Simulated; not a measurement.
# Be2B4Li4, r2SCAN: a self-consistent calculation at fixed positions

Program: an electronic-structure code (development build), plane waves with its own PAW datasets. The cell is a known structure type with other elements put in, at an estimated volume. It was generated, and needn't be a real material.

## Input

Lengths are in Å, energies in eV and positions fractional. Keys for the starting density, mixing and convergence are left out.

```yaml
crystal:
  lattice:
    - [4.234351, 0.0, 0.0]
    - [0.0, 4.234351, 0.0]
    - [0.0, 0.0, 7.269366]
  atoms:
    - { symbol: Be, position: [0.0, 0.5, 0.2184] }
    - { symbol: Be, position: [0.5, 0.0, 0.7816] }
    - { symbol: B, position: [0.2424, 0.5, 0.0501] }
    - { symbol: B, position: [0.5, 0.7576, 0.9499] }
    - { symbol: B, position: [0.7576, 0.5, 0.0501] }
    - { symbol: B, position: [0.5, 0.2424, 0.9499] }
    - { symbol: Li, position: [0.0, 0.0, 0.5] }
    - { symbol: Li, position: [0.5, 0.5, 0.5] }
    - { symbol: Li, position: [0.5, 0.0, 0.2113] }
    - { symbol: Li, position: [0.0, 0.5, 0.7887] }
kpoints:
  mp_grid: { grid: [4, 4, 3], shift: [0.0, 0.0, 0.0] }
magnetization:
  spin_polarized: false
scf:
  occupations: { method: fermi_dirac, width: 0.0274 }
  lower_state_search: "off"
hamiltonian:
  pseudopotentials: { kind: paw }
  xc: r2scan
basis:
  ecutwfc: 500
```

## Result

- Free energy: -1627.4461 eV per cell, -162.7446 eV per atom (its zero depends on the PAW datasets)
- Energy extrapolated to zero smearing: -1627.4405 eV per cell
- Valence electrons: 28
- k-points at the start of the run: 12
- Spin: not polarised

Electrons near each atom are the smooth valence density's integral over a sphere (radii in Å: Be 1.31, B 1.15, Li 1.40). The spheres may overlap, only waves up to 11 Å⁻¹ are summed, and the values aren't ionic charges.

| Atom | Electrons |
|---|---|
| Be 1 | 2.65 |
| Be 2 | 2.65 |
| B 3 | 3.25 |
| B 4 | 3.25 |
| B 5 | 3.25 |
| B 6 | 3.25 |
| Li 7 | 2.48 |
| Li 8 | 2.49 |
| Li 9 | 2.82 |
| Li 10 | 2.82 |

Long-wave Fourier components of the smooth valence density, as its integral over the cell times exp(-iG·r), in electrons:

| h k l | d, Å | Re | Im |
|---|---|---|---|
| 0 0 1 | 7.269 | 6.84 | 0.00 |
| 0 1 0 | 4.234 | -4.06 | 0.00 |
| 1 0 0 | 4.234 | -4.06 | 0.00 |
| 0 1 1 | 3.659 | -3.20 | -0.88 |
| 0 1 -1 | 3.659 | -3.20 | 0.88 |
| 1 0 1 | 3.659 | -3.20 | 0.88 |
| 1 0 -1 | 3.659 | -3.20 | -0.88 |
| 0 0 2 | 3.635 | 4.67 | 0.00 |
| 1 1 0 | 2.994 | -1.59 | 0.00 |
| 1 -1 0 | 2.994 | -1.59 | 0.00 |
| 1 1 1 | 2.768 | -4.79 | 0.00 |
| 1 1 -1 | 2.768 | -4.79 | 0.00 |
| 1 -1 1 | 2.768 | -4.79 | 0.00 |
| 1 -1 -1 | 2.768 | -4.79 | 0.00 |

This state isn't known to be the ground state.
